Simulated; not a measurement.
# H4AgNa2, r2SCAN: a self-consistent calculation at fixed positions

Program: an electronic-structure code (development build), plane waves with its own PAW datasets. The cell is a known structure type with other elements put in, at an estimated volume. It was generated, and needn't be a real material.

## Input

Lengths are in Å, energies in eV and positions fractional. Keys for the starting density, mixing and convergence are left out.

```yaml
crystal:
  lattice:
    - [-2.682845, 2.682845, 3.461735]
    - [2.682845, -2.682845, 3.461735]
    - [2.682845, 2.682845, -3.461735]
  atoms:
    - { symbol: H, position: [0.214, 0.214, 0.428] }
    - { symbol: H, position: [0.214, 0.786, 0.0] }
    - { symbol: H, position: [0.786, 0.786, 0.572] }
    - { symbol: H, position: [0.786, 0.214, 0.0] }
    - { symbol: Ag, position: [0.0, 0.0, 0.0] }
    - { symbol: Na, position: [0.75, 0.25, 0.5] }
    - { symbol: Na, position: [0.25, 0.75, 0.5] }
kpoints:
  mp_grid: { grid: [4, 4, 5], shift: [0.0, 0.0, 0.5] }
magnetization:
  spin_polarized: false
scf:
  occupations: { method: fermi_dirac }
  lower_state_search: "off"
hamiltonian:
  pseudopotentials: { kind: paw }
  xc: r2scan
basis:
  ecutwfc: 500
```

## Result

- Free energy: -10644.5018 eV per cell, -1520.6431 eV per atom (its zero depends on the PAW datasets)
- Energy extrapolated to zero smearing: -10644.4810 eV per cell
- Valence electrons: 41
- k-points at the start of the run: 27
- Spin: not polarised

Electrons near each atom are the smooth valence density's integral over a sphere (radii in Å: H 0.66, Ag 1.40, Na 1.40). The spheres may overlap, only waves up to 11 Å⁻¹ are summed, and the values aren't ionic charges.

| Atom | Electrons |
|---|---|
| H 1 | 0.68 |
| H 2 | 0.68 |
| H 3 | 0.68 |
| H 4 | 0.68 |
| Ag 5 | 18.64 |
| Na 6 | 8.22 |
| Na 7 | 8.22 |

Long-wave Fourier components of the smooth valence density, as its integral over the cell times exp(-iG·r), in electrons:

| h k l | d, Å | Re | Im |
|---|---|---|---|
| 0 1 0 | 4.241 | 16.0 | 0.00 |
| 0 1 -1 | 4.241 | 16.0 | 0.00 |
| 1 0 0 | 4.241 | 16.0 | 0.00 |
| 1 0 -1 | 4.241 | 16.0 | 0.00 |
| 0 0 1 | 3.794 | 0.24 | 0.00 |
| 1 -1 0 | 3.794 | 0.24 | 0.00 |
| 1 1 -1 | 3.462 | 2.96 | 0.00 |
| 1 -1 1 | 2.683 | 21.8 | 0.00 |
| 1 -1 -1 | 2.683 | 21.8 | 0.00 |
| 0 2 -1 | 2.557 | 23.5 | 0.00 |
| 1 1 0 | 2.557 | 23.5 | 0.00 |
| 1 1 -2 | 2.557 | 23.5 | 0.00 |
| 2 0 -1 | 2.557 | 23.5 | 0.00 |
| 0 1 1 | 2.267 | 9.19 | 0.00 |

This state isn't known to be the ground state.
